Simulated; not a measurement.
# Bi2S4Al2, a composed functional: a self-consistent calculation at fixed positions

Program: an electronic-structure code (development build), plane waves with its own PAW datasets. The cell is a known structure type with other elements put in, at an estimated volume. It was generated, and needn't be a real material.

## Input

Lengths are in Å, energies in eV and positions fractional. Keys for the starting density, mixing and convergence are left out.

```yaml
crystal:
  lattice:
    - [0.0, 0.0, 6.139216]
    - [3.946084, -3.946084, 3.069608]
    - [3.946084, 3.946084, -3.069608]
  atoms:
    - { symbol: Bi, position: [0.25, 0.0, 0.0] }
    - { symbol: Bi, position: [0.75, 0.0, 0.0] }
    - { symbol: S, position: [0.6667, 0.5, 0.8334] }
    - { symbol: S, position: [0.1667, 0.1666, 0.5] }
    - { symbol: S, position: [0.3333, 0.5, 0.1666] }
    - { symbol: S, position: [0.8333, 0.8334, 0.5] }
    - { symbol: Al, position: [0.75, 0.5, 0.5] }
    - { symbol: Al, position: [0.25, 0.5, 0.5] }
kpoints:
  mp_grid: { grid: [3, 2, 2], shift: [0, 0, 0] }
magnetization:
  spin_polarized: false
scf:
  occupations: { method: fermi_dirac, width: 0.0932 }
hamiltonian:
  pseudopotentials: { kind: paw }
  xc: { preset: r2scan0, exx: 0.289 }
basis:
  ecutwfc: 500
```

## Result

The hybrid ran on the mesh above. Its free energy and density were then corrected to a 4×3×3 mesh, by adding the change that an r2SCAN run showed between the two meshes.

- Free energy: -29521.7608 eV per cell, -3690.2201 eV per atom (its zero depends on the PAW datasets)
- Valence electrons: 60
- k-points at the start of the run: 6
- Spin: not polarised

Electrons near each atom are the smooth valence density's integral over a sphere (radii in Å: Bi 1.40, S 1.32, Al 1.40). The spheres may overlap, only waves up to 11 Å⁻¹ are summed, and the values aren't ionic charges.

| Atom | Electrons |
|---|---|
| Bi 1 | 12.65 |
| Bi 2 | 12.65 |
| S 3 | 5.28 |
| S 4 | 5.28 |
| S 5 | 5.28 |
| S 6 | 5.28 |
| Al 7 | 2.02 |
| Al 8 | 2.02 |

Long-wave Fourier components of the smooth valence density, as its integral over the cell times exp(-iG·r), in electrons:

| h k l | d, Å | Re | Im |
|---|---|---|---|
| 0 0 1 | 5.581 | 15.9 | 0.00 |
| 0 1 0 | 5.581 | 15.9 | 0.00 |
| 0 1 1 | 3.946 | 14.5 | 0.00 |
| 0 1 -1 | 3.946 | 14.6 | 0.00 |
| 2 1 -1 | 3.070 | -5.65 | 0.00 |
| 1 0 1 | 3.060 | -8.23 | 0.00 |
| 1 0 -2 | 3.060 | 8.23 | 0.00 |
| 1 1 1 | 3.060 | 8.23 | 0.00 |
| 1 1 -2 | 3.060 | -8.24 | 0.00 |
| 1 2 0 | 3.060 | -8.23 | 0.00 |
| 1 2 -1 | 3.060 | 8.24 | 0.00 |
| 1 -1 0 | 3.060 | 8.23 | 0.00 |
| 1 -1 -1 | 3.060 | -8.23 | 0.00 |
| 0 0 2 | 2.790 | 17.2 | 0.00 |

This state isn't known to be the ground state.
